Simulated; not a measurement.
# BeK4As2, PBE: a self-consistent calculation at fixed positions

Program: an electronic-structure code (development build), plane waves with its own PAW datasets. The cell is strained, with displaced atoms. It was generated, and needn't be a real material.

## Input

Lengths are in Å, energies in eV and positions fractional. Keys for the starting density, mixing and convergence are left out.

```yaml
crystal:
  lattice:
    - [2.953384, 4.961442, -0.013426]
    - [-2.850022, 4.901765, -0.062245]
    - [0.039453, -3.353873, 8.775601]
  atoms:
    - { symbol: Be, position: [3.4e-05, 0.005739, 0.99657] }
    - { symbol: K, position: [0.371878, 0.386091, 0.125905] }
    - { symbol: K, position: [0.638005, 0.622939, 0.87371] }
    - { symbol: As, position: [0.074075, 0.079159, 0.23978] }
    - { symbol: As, position: [0.912495, 0.914494, 0.743463] }
    - { symbol: K, position: [0.209399, 0.215607, 0.627697] }
    - { symbol: K, position: [0.789553, 0.791898, 0.367353] }
kpoints:
  mp_grid: { grid: [4, 4, 2], shift: [0.5, 0.0, 0.0] }
magnetization:
  spin_polarized: false
scf:
  occupations: { method: fermi_dirac }
  lower_state_search: "off"
hamiltonian:
  pseudopotentials: { kind: paw }
  xc: pbe
basis:
  ecutwfc: 420
```

## Result

- Free energy: -15958.9985 eV per cell, -2279.8569 eV per atom (its zero depends on the PAW datasets)
- Energy extrapolated to zero smearing: -15958.9977 eV per cell
- Valence electrons: 68
- k-points at the start of the run: 16
- Spin: not polarised

Electrons near each atom are the smooth valence density's integral over a sphere (radii in Å: Be 1.31, K 1.40, As 1.40). The spheres may overlap, only waves up to 11 Å⁻¹ are summed, and the values aren't ionic charges.

| Atom | Electrons |
|---|---|
| Be 1 | 1.82 |
| K 2 | 7.83 |
| K 3 | 7.83 |
| As 4 | 14.04 |
| As 5 | 14.01 |
| K 6 | 7.83 |
| K 7 | 7.83 |

Long-wave Fourier components of the smooth valence density, as its integral over the cell times exp(-iG·r), in electrons:

| h k l | d, Å | Re | Im |
|---|---|---|---|
| 0 0 1 | 8.749 | 2.39 | -0.08 |
| 1 0 0 | 4.963 | 18.2 | 1.26 |
| 1 1 -1 | 4.859 | 17.2 | 0.61 |
| 0 1 0 | 4.849 | 16.9 | 0.61 |
| 1 0 -1 | 4.700 | 2.77 | -0.03 |
| 0 1 -1 | 4.670 | 1.83 | 0.00 |
| 1 1 0 | 4.592 | 2.34 | 1.02 |
| 0 0 2 | 4.374 | -24.9 | -2.63 |
| 1 0 1 | 4.014 | -16.1 | -0.56 |
| 1 1 -2 | 3.971 | -16.8 | 0.89 |
| 0 1 1 | 3.912 | -16.0 | -0.56 |
| 0 1 -2 | 3.644 | 0.65 | 0.75 |
| 1 0 -2 | 3.626 | 1.21 | 0.61 |
| 1 1 1 | 3.566 | 0.99 | -2.70 |

This state isn't known to be the ground state.
